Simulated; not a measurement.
# O8Na6Sb2, a composed functional: a self-consistent calculation at fixed positions

Program: an electronic-structure code (development build), plane waves with its own PAW datasets. The cell matches entry 1525240 of the Crystallography Open Database, at 1.048 times its volume per atom.

## Input

Lengths are in Å, energies in eV and positions fractional. Keys for the starting density, mixing and convergence are left out.

```yaml
crystal:
  lattice:
    - [5.886035, 0.0, 0.0]
    - [0.0, 6.698602, 0.0]
    - [-1.827921, 0.0, 5.19066]
  atoms:
    - { symbol: O, position: [0.232, 0.342, 0.471] }
    - { symbol: O, position: [0.768, 0.342, 0.029] }
    - { symbol: O, position: [0.768, 0.658, 0.529] }
    - { symbol: O, position: [0.232, 0.658, 0.971] }
    - { symbol: Na, position: [0.5, 0.394, 0.25] }
    - { symbol: Na, position: [0.5, 0.606, 0.75] }
    - { symbol: Sb, position: [0.0, 0.136, 0.25] }
    - { symbol: Sb, position: [0.0, 0.864, 0.75] }
    - { symbol: O, position: [0.203, 0.103, 0.0] }
    - { symbol: O, position: [0.797, 0.103, 0.5] }
    - { symbol: O, position: [0.797, 0.897, 0.0] }
    - { symbol: O, position: [0.203, 0.897, 0.5] }
    - { symbol: Na, position: [0.5, 0.874, 0.25] }
    - { symbol: Na, position: [0.5, 0.126, 0.75] }
    - { symbol: Na, position: [0.0, 0.619, 0.25] }
    - { symbol: Na, position: [0.0, 0.381, 0.75] }
kpoints:
  mp_grid: { grid: [3, 3, 4], shift: [0.5, 0.5, 0.0] }
magnetization:
  spin_polarized: false
scf:
  occupations: { method: fermi_dirac }
  lower_state_search: "off"
hamiltonian:
  pseudopotentials: { kind: paw }
  xc: { exchange: rpw86, correlation: none }
basis:
  ecutwfc: 420
```

## Result

- Free energy: -26358.3013 eV per cell, -1647.3938 eV per atom (its zero depends on the PAW datasets)
- Energy extrapolated to zero smearing: -26358.3013 eV per cell
- Valence electrons: 132
- k-points at the start of the run: 14
- Spin: not polarised

Electrons near each atom are the smooth valence density's integral over a sphere (radii in Å: O 0.95, Na 1.40, Sb 1.40). The spheres may overlap, only waves up to 11 Å⁻¹ are summed, and the values aren't ionic charges.

| Atom | Electrons |
|---|---|
| O 1 | 5.66 |
| O 2 | 5.66 |
| O 3 | 5.66 |
| O 4 | 5.66 |
| Na 5 | 8.39 |
| Na 6 | 8.39 |
| Sb 7 | 13.33 |
| Sb 8 | 13.33 |
| O 9 | 5.67 |
| O 10 | 5.67 |
| O 11 | 5.67 |
| O 12 | 5.67 |
| Na 13 | 8.48 |
| Na 14 | 8.48 |
| Na 15 | 8.52 |
| Na 16 | 8.52 |

Long-wave Fourier components of the smooth valence density, as its integral over the cell times exp(-iG·r), in electrons:

| h k l | d, Å | Re | Im |
|---|---|---|---|
| 0 1 0 | 6.699 | 9.11 | 0.00 |
| 1 0 0 | 5.552 | 17.5 | 0.00 |
| 1 1 0 | 4.274 | 7.99 | 0.00 |
| 1 -1 0 | 4.274 | 7.99 | 0.00 |
| 0 1 1 | 4.103 | -7.67 | 0.00 |
| 0 1 -1 | 4.103 | 7.67 | 0.00 |
| 1 1 -1 | 3.813 | 12.4 | 0.00 |
| 1 -1 -1 | 3.813 | -12.4 | 0.00 |
| 0 2 0 | 3.349 | -1.12 | 0.00 |
| 1 1 1 | 2.950 | -0.88 | 0.00 |
| 1 -1 1 | 2.950 | 0.88 | 0.00 |
| 1 2 0 | 2.868 | -3.57 | 0.00 |
| 1 -2 0 | 2.868 | -3.57 | 0.00 |
| 0 2 1 | 2.814 | -0.78 | 0.00 |

This state isn't known to be the ground state.
